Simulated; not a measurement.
# Ba8F15, PBE: a self-consistent calculation at fixed positions

Program: an electronic-structure code (development build), plane waves with its own PAW datasets. The cell is a crystal's, with a point defect. It was generated, and needn't be a real material.

## Input

Lengths are in Å, energies in eV and positions fractional. Keys for the starting density, mixing and convergence are left out.

```yaml
crystal:
  lattice:
    - [0.0, 6.25211173, 6.25211173]
    - [6.25211173, 0.0, 6.25211173]
    - [6.25211173, 6.25211173, 0.0]
  atoms:
    - { symbol: Ba, position: [0.0, 0.0, 0.0], spin: 0.25 }
    - { symbol: Ba, position: [0.0, 0.0, 0.5], spin: 0.25 }
    - { symbol: Ba, position: [0.0, 0.5, 0.0], spin: 0.25 }
    - { symbol: Ba, position: [0.0, 0.5, 0.5] }
    - { symbol: Ba, position: [0.5, 0.0, 0.0], spin: 0.25 }
    - { symbol: Ba, position: [0.5, 0.0, 0.5] }
    - { symbol: Ba, position: [0.5, 0.5, 0.0] }
    - { symbol: Ba, position: [0.5, 0.5, 0.5] }
    - { symbol: F, position: [0.125, 0.125, 0.125] }
    - { symbol: F, position: [0.125, 0.125, 0.625] }
    - { symbol: F, position: [0.125, 0.625, 0.125] }
    - { symbol: F, position: [0.125, 0.625, 0.625] }
    - { symbol: F, position: [0.625, 0.125, 0.125] }
    - { symbol: F, position: [0.625, 0.125, 0.625] }
    - { symbol: F, position: [0.625, 0.625, 0.125] }
    - { symbol: F, position: [0.625, 0.625, 0.625] }
    - { symbol: F, position: [0.375, 0.375, 0.375] }
    - { symbol: F, position: [0.375, 0.375, 0.875] }
    - { symbol: F, position: [0.375, 0.875, 0.375] }
    - { symbol: F, position: [0.375, 0.875, 0.875] }
    - { symbol: F, position: [0.875, 0.375, 0.375] }
    - { symbol: F, position: [0.875, 0.375, 0.875] }
    - { symbol: F, position: [0.875, 0.875, 0.375] }
kpoints:
  mp_grid: { grid: [3, 3, 3], shift: [0.0, 0.0, 0.0] }
magnetization:
  spin_polarized: true
scf:
  occupations: { method: gaussian, width: 0.0235 }
hamiltonian:
  pseudopotentials: { kind: paw }
  xc: pbe
basis:
  ecutwfc: 420
```

## Result

- Free energy: -59767.2747 eV per cell, -2598.5772 eV per atom (its zero depends on the PAW datasets)
- Energy extrapolated to zero smearing: -59767.2747 eV per cell
- Valence electrons: 185
- k-points at the start of the run: 4
- Spin: collinear
- Total spin moment of the cell: about 1.0 μB

Electrons near each atom are the smooth valence density's integral over a sphere (radii in Å: Ba 1.40, F 0.96). The spheres may overlap, only waves up to 11 Å⁻¹ are summed, and the values aren't ionic charges. The spin moments are the program's own, from other spheres that don't overlap.

| Atom | Electrons | Spin moment, μB |
|---|---|---|
| Ba 1 | 7.35 | 0.03 |
| Ba 2 | 7.35 | 0.03 |
| Ba 3 | 7.35 | 0.03 |
| Ba 4 | 7.35 | 0.00 |
| Ba 5 | 7.35 | 0.03 |
| Ba 6 | 7.35 | 0.00 |
| Ba 7 | 7.35 | 0.00 |
| Ba 8 | 7.35 | 0.00 |
| F 9 | 6.69 | 0.02 |
| F 10 | 6.70 | 0.01 |
| F 11 | 6.70 | 0.01 |
| F 12 | 6.70 | 0.01 |
| F 13 | 6.70 | 0.01 |
| F 14 | 6.70 | 0.01 |
| F 15 | 6.70 | 0.01 |
| F 16 | 6.70 | 0.00 |
| F 17 | 6.70 | 0.00 |
| F 18 | 6.70 | 0.00 |
| F 19 | 6.70 | 0.00 |
| F 20 | 6.70 | 0.00 |
| F 21 | 6.70 | 0.00 |
| F 22 | 6.70 | 0.00 |
| F 23 | 6.70 | 0.00 |

Long-wave Fourier components of the smooth valence density, as its integral over the cell times exp(-iG·r), in electrons:

| h k l | d, Å | Re | Im |
|---|---|---|---|
| 0 0 1 | 7.219 | -4.76 | -4.74 |
| 0 1 0 | 7.219 | -4.76 | -4.74 |
| 1 0 0 | 7.219 | -4.76 | -4.74 |
| 1 1 1 | 7.219 | 4.76 | -4.74 |
| 0 1 1 | 6.252 | 0.00 | -6.64 |
| 1 0 1 | 6.252 | 0.00 | -6.64 |
| 1 1 0 | 6.252 | 0.00 | -6.64 |
| 0 1 -1 | 4.421 | -6.25 | 0.00 |
| 1 0 -1 | 4.421 | -6.25 | 0.00 |
| 1 1 2 | 4.421 | 6.25 | 0.00 |
| 1 2 1 | 4.421 | 6.25 | 0.00 |
| 1 -1 0 | 4.421 | -6.25 | 0.00 |
| 2 1 1 | 4.421 | 6.25 | 0.00 |
| 0 1 2 | 3.770 | 4.23 | -4.26 |

This state isn't known to be the ground state.
